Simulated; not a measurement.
# Ni2Sn2F12, PBE +U: a self-consistent calculation at fixed positions

Program: an electronic-structure code (development build), plane waves with its own PAW datasets. The cell matches entry 1537436 of the Crystallography Open Database, at 0.972 times its volume per atom.

## Input

Lengths are in Å, energies in eV and positions fractional. Keys for the starting density, mixing and convergence are left out.

```yaml
crystal:
  lattice:
    - [2.55173924, -1.47325299, 9.08892668]
    - [-2.55173924, 1.47324308, 4.54446334]
    - [2.55173924, 4.41973916, 0.0]
  atoms:
    - { symbol: Ni, position: [0.0, 0.5, 0.5] }
    - { symbol: Ni, position: [0.5, 0.5, 0.0] }
    - { symbol: Sn, position: [0.0, 0.0, 0.0] }
    - { symbol: Sn, position: [0.5, 0.0, 0.5] }
    - { symbol: F, position: [0.22, 0.809, 0.201] }
    - { symbol: F, position: [0.72, 0.809, 0.701] }
    - { symbol: F, position: [0.414, 0.421, 0.605] }
    - { symbol: F, position: [0.914, 0.421, 0.105] }
    - { symbol: F, position: [0.115, 0.019, 0.694] }
    - { symbol: F, position: [0.615, 0.019, 0.194] }
    - { symbol: F, position: [0.28, 0.191, 0.299] }
    - { symbol: F, position: [0.78, 0.191, 0.799] }
    - { symbol: F, position: [0.086, 0.579, 0.895] }
    - { symbol: F, position: [0.586, 0.579, 0.395] }
    - { symbol: F, position: [0.385, 0.981, 0.806] }
    - { symbol: F, position: [0.885, 0.981, 0.306] }
kpoints:
  mp_grid: { grid: [3, 4, 4], shift: [0.0, 0.5, 0.5] }
magnetization:
  spin_polarized: true
scf:
  occupations: { method: fermi_dirac, width: 0.055 }
hamiltonian:
  pseudopotentials: { kind: paw }
  xc: pbe
  hubbard:
    projectors: all-electron-ortho-atomic
    sites: [{ species: Ni, l: d, u_eff: 2.55 }]
basis:
  ecutwfc: 420
```

## Result

- Free energy: -33424.8377 eV per cell, -2089.0524 eV per atom (its zero depends on the PAW datasets)
- Energy extrapolated to zero smearing: -33424.8377 eV per cell
- Valence electrons: 148
- k-points at the start of the run: 24
- Spin: collinear
- Total spin moment of the cell: about 4.0 μB

Electrons near each atom are the smooth valence density's integral over a sphere (radii in Å: Ni 1.38, Sn 1.40, F 0.96). The spheres may overlap, only waves up to 11 Å⁻¹ are summed, and the values aren't ionic charges. The spin moments are the program's own, from other spheres that don't overlap.

| Atom | Electrons | Spin moment, μB |
|---|---|---|
| Ni 1 | 16.48 | 1.77 |
| Ni 2 | 16.48 | 1.77 |
| Sn 3 | 13.15 | 0.00 |
| Sn 4 | 13.15 | 0.00 |
| F 5 | 6.72 | 0.03 |
| F 6 | 6.72 | 0.03 |
| F 7 | 6.72 | 0.03 |
| F 8 | 6.72 | 0.03 |
| F 9 | 6.72 | 0.03 |
| F 10 | 6.72 | 0.03 |
| F 11 | 6.72 | 0.03 |
| F 12 | 6.72 | 0.03 |
| F 13 | 6.72 | 0.03 |
| F 14 | 6.72 | 0.03 |
| F 15 | 6.72 | 0.03 |
| F 16 | 6.72 | 0.03 |

Long-wave Fourier components of the smooth valence density, as its integral over the cell times exp(-iG·r), in electrons:

| h k l | d, Å | Re | Im |
|---|---|---|---|
| 2 1 0 | 4.545 | -9.41 | 0.00 |
| 1 0 1 | 4.204 | 1.84 | 0.00 |
| 0 1 0 | 4.204 | 1.84 | 0.00 |
| 1 0 -1 | 4.204 | 1.84 | 0.00 |
| 1 1 -1 | 3.708 | 39.3 | 0.00 |
| 2 0 0 | 3.708 | 39.3 | 0.00 |
| 1 1 1 | 3.708 | 39.3 | 0.00 |
| 3 1 -1 | 2.699 | 47.0 | 0.00 |
| 3 1 1 | 2.699 | 47.0 | 0.00 |
| 2 2 0 | 2.699 | 47.0 | 0.00 |
| 1 -1 1 | 2.552 | 12.3 | 0.00 |
| 0 0 2 | 2.552 | 12.3 | 0.00 |
| 1 -1 -1 | 2.552 | 12.3 | 0.00 |
| 3 2 -1 | 2.321 | -19.5 | 0.00 |

This state isn't known to be the ground state.
